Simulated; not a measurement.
# SbBa2O6Nd, PBE +U: a self-consistent calculation at fixed positions

Program: an electronic-structure code (development build), plane waves with its own PAW datasets. The cell is strained, with displaced atoms. It was generated, and needn't be a real material.

## Input

Lengths are in Å, energies in eV and positions fractional. Keys for the starting density, mixing and convergence are left out.

```yaml
crystal:
  lattice:
    - [-0.009285, 4.200884, 4.22444]
    - [4.205368, 0.005676, 4.209478]
    - [4.208034, 4.188589, 0.00301]
  atoms:
    - { symbol: Sb, position: [0.984484, 0.021052, 0.987504] }
    - { symbol: Ba, position: [0.24926, 0.249293, 0.258205] }
    - { symbol: Ba, position: [0.760468, 0.734992, 0.755486] }
    - { symbol: O, position: [0.736982, 0.259061, 0.216468] }
    - { symbol: O, position: [0.210639, 0.774107, 0.226286] }
    - { symbol: O, position: [0.212948, 0.751382, 0.780216] }
    - { symbol: O, position: [0.775715, 0.230452, 0.756767] }
    - { symbol: O, position: [0.263913, 0.208398, 0.746297] }
    - { symbol: O, position: [0.772208, 0.777912, 0.233296] }
    - { symbol: Nd, position: [0.53847, 0.487852, 0.48192] }
kpoints:
  mp_grid: { grid: [4, 4, 4], shift: [0.0, 0.5, 0.0] }
magnetization:
  spin_polarized: true
scf:
  occupations: { method: fermi_dirac }
hamiltonian:
  pseudopotentials: { kind: paw }
  xc: pbe
  hubbard:
    projectors: all-electron-ortho-atomic
    sites: [{ species: Nd, l: f, u_eff: 7.21 }]
    double_counting: amf
basis:
  ecutwfc: 420
```

## Result

- Free energy: -29135.5298 eV per cell, -2913.5530 eV per atom (its zero depends on the PAW datasets)
- Energy extrapolated to zero smearing: -29135.5298 eV per cell
- Valence electrons: 85
- k-points at the start of the run: 32
- Spin: collinear
- Total spin moment of the cell: about 1.0 μB

Electrons near each atom are the smooth valence density's integral over a sphere (radii in Å: Sb 1.40, Ba 1.40, O 0.95, Nd 1.40). The spheres may overlap, only waves up to 11 Å⁻¹ are summed, and the values aren't ionic charges. The spin moments are the program's own, from other spheres that don't overlap.

| Atom | Electrons | Spin moment, μB |
|---|---|---|
| Sb 1 | 14.38 | 0.00 |
| Ba 2 | 7.38 | 0.00 |
| Ba 3 | 7.38 | 0.00 |
| O 4 | 5.80 | 0.01 |
| O 5 | 5.72 | 0.00 |
| O 6 | 5.70 | 0.00 |
| O 7 | 5.85 | 0.00 |
| O 8 | 5.72 | 0.00 |
| O 9 | 5.79 | 0.00 |
| Nd 10 | 11.88 | 0.91 |

Eigenvalues of the Hubbard occupation matrices (spin up; spin down):

- Nd 10 4f: 0.00 0.01 0.03 0.03 0.03 1.00 1.00; 0.00 0.01 0.01 0.03 0.04 0.04 1.00

Long-wave Fourier components of the smooth valence density, as its integral over the cell times exp(-iG·r), in electrons:

| h k l | d, Å | Re | Im |
|---|---|---|---|
| 1 0 0 | 4.871 | 5.58 | 3.56 |
| 1 1 1 | 4.857 | 6.91 | 1.29 |
| 0 0 1 | 4.852 | 5.17 | -0.11 |
| 0 1 0 | 4.848 | 4.55 | -2.09 |
| 1 1 0 | 4.215 | 19.6 | 0.26 |
| 0 1 1 | 4.211 | 19.3 | 2.85 |
| 1 0 1 | 4.192 | 19.7 | 1.79 |
| 1 0 -1 | 2.983 | 13.0 | -1.82 |
| 2 1 1 | 2.979 | 13.1 | 1.57 |
| 1 2 1 | 2.975 | 13.7 | -1.07 |
| 1 -1 0 | 2.973 | 12.7 | -4.23 |
| 1 1 2 | 2.969 | 13.4 | -0.93 |
| 0 1 -1 | 2.966 | 12.9 | -1.03 |
| 2 1 0 | 2.546 | 4.07 | 3.56 |

This state isn't known to be the ground state. An open f shell has many self-consistent states, and a run often ends in a higher one.
